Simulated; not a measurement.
# SOBrH, PBE: a self-consistent calculation at fixed positions

Program: an electronic-structure code (development build), plane waves with its own PAW datasets. The system is an isolated atom, molecule or cluster in a periodic box.

## Input

Lengths are in Å, energies in eV and positions fractional. Keys for the starting density, mixing and convergence are left out.

```yaml
crystal:
  lattice:
    - [12.950226, 0.0, 0.0]
    - [0.0, 11.000914, 0.0]
    - [0.0, 0.0, 11.859941]
  atoms:
    - { symbol: S, position: [0.54237063, 0.543594298, 0.576652194] }
    - { symbol: O, position: [0.612294031, 0.533294989, 0.453312132] }
    - { symbol: Br, position: [0.387705969, 0.542885029, 0.495069718] }
    - { symbol: H, position: [0.600847392, 0.456405702, 0.423347806] }
kpoints:
  mp_grid: { grid: [1, 1, 1], shift: [0.0, 0.0, 0.0] }
magnetization:
  spin_polarized: false
scf:
  occupations: { method: fixed }
  lower_state_search: "off"
hamiltonian:
  pseudopotentials: { kind: paw }
  xc: pbe
basis:
  ecutwfc: 420
```

## Result

- Free energy: -4267.1933 eV per cell, -1066.7983 eV per atom (its zero depends on the PAW datasets)
- Valence electrons: 20
- k-points at the start of the run: 1
- Spin: not polarised

Electrons near each atom are the smooth valence density's integral over a sphere (radii in Å: S 1.32, O 0.95, Br 1.40, H 0.66). The spheres may overlap, only waves up to 11 Å⁻¹ are summed, and the values aren't ionic charges.

| Atom | Electrons |
|---|---|
| S 1 | 5.50 |
| O 2 | 5.86 |
| Br 3 | 6.06 |
| H 4 | 1.15 |

Long-wave Fourier components of the smooth valence density, as its integral over the cell times exp(-iG·r), in electrons:

| h k l | d, Å | Re | Im |
|---|---|---|---|
| 1 0 0 | 12.950 | -15.8 | 1.55 |
| 0 0 1 | 11.860 | -18.1 | 0.30 |
| 0 1 0 | 11.001 | -18.3 | 4.33 |
| 1 0 1 | 8.746 | 14.8 | -1.90 |
| 1 0 -1 | 8.746 | 13.7 | -0.59 |
| 1 1 0 | 8.384 | 14.5 | -5.07 |
| 1 -1 0 | 8.384 | 14.5 | 1.82 |
| 0 1 1 | 8.065 | 16.3 | -4.08 |
| 0 1 -1 | 8.065 | 16.9 | -3.77 |
| 1 1 1 | 6.846 | -13.3 | 4.95 |
| 1 1 -1 | 6.846 | -12.8 | 3.94 |
| 1 -1 1 | 6.846 | -13.9 | -1.27 |
| 1 -1 -1 | 6.846 | -12.1 | -2.26 |
| 2 0 0 | 6.475 | 6.30 | -3.09 |

This state isn't known to be the ground state.
